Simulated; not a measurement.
# NaO2Ni, PBE with spin-orbit coupling: a self-consistent calculation at fixed positions

Program: an electronic-structure code (development build), plane waves with its own PAW datasets. The cell is a known structure type with other elements put in, then strained and with its atoms displaced. It was generated, and needn't be a real material.

## Input

Lengths are in Å, energies in eV and positions fractional. Keys for the starting density, mixing and convergence are left out.

```yaml
crystal:
  lattice:
    - [0.006932, 2.75892, 0.000599]
    - [3.207749, -1.371448, 0.005421]
    - [-0.060363, 1.37818, -5.2973]
  atoms:
    - { symbol: Na, position: [0.611527, 0.513064, 0.468246] }
    - { symbol: O, position: [0.30693, 0.854806, 0.233217] }
    - { symbol: O, position: [0.646226, 0.116177, 0.830044] }
    - { symbol: Ni, position: [0.993088, 0.007968, 0.007989], spin: 2, spin_axis: [-0.01103, 0.25177, -0.96772] }
kpoints:
  mp_grid: { grid: [7, 6, 4], shift: [0.5, 0.5, 0.0] }
magnetization:
  noncollinear: true
  spin_orbit: true
scf:
  occupations: { method: fermi_dirac, width: 0.0239 }
hamiltonian:
  pseudopotentials: { kind: paw_fr }
  xc: pbe
basis:
  ecutwfc: 420
```

## Result

- Free energy: -8460.2433 eV per cell, -2115.0608 eV per atom (its zero depends on the PAW datasets)
- Energy extrapolated to zero smearing: -8460.2432 eV per cell
- Valence electrons: 39
- k-points at the start of the run: 168
- Spin: spinor wavefunctions
- Total spin moment of the cell: about (-0.5, 0.2, -0.8) μB

Electrons near each atom are the smooth valence density's integral over a sphere (radii in Å: Na 1.40, O 0.95, Ni 1.38). The spheres may overlap, only waves up to 11 Å⁻¹ are summed, and the values aren't ionic charges. The spin moments are the program's own, under a smooth weight round each atom that overlaps its neighbours', so an atom can show some of a neighbour's spin and they needn't add up to the total.

| Atom | Electrons | Spin moment (x, y, z), μB |
|---|---|---|
| Na 1 | 8.55 | 0.00, 0.00, -0.01 |
| O 2 | 5.66 | -0.07, 0.03, -0.12 |
| O 3 | 5.76 | -0.17, 0.07, -0.29 |
| Ni 4 | 19.13 | -0.33, 0.13, -0.57 |

Long-wave Fourier components of the smooth valence density, as its integral over the cell times exp(-iG·r), in electrons:

| h k l | d, Å | Re | Im |
|---|---|---|---|
| 0 0 1 | 5.298 | 11.6 | -3.09 |
| 0 1 0 | 3.211 | 13.3 | 0.47 |
| 0 1 -1 | 2.763 | 15.0 | -2.98 |
| 0 1 1 | 2.729 | 26.5 | -1.33 |
| 0 0 2 | 2.649 | 12.1 | 3.81 |
| 1 0 0 | 2.473 | 3.82 | 3.90 |
| 1 0 1 | 2.466 | 9.96 | -2.62 |
| 1 -1 1 | 2.464 | 2.62 | 3.60 |
| 1 -1 0 | 2.458 | 9.59 | -2.83 |
| 1 0 -1 | 2.067 | 18.3 | -1.81 |
| 1 -1 2 | 2.062 | 20.0 | -2.64 |
| 0 1 -2 | 2.057 | 0.54 | 0.17 |
| 1 0 2 | 2.056 | 4.90 | 1.16 |
| 1 -1 -1 | 2.052 | 6.53 | 5.42 |

This state isn't known to be the ground state.
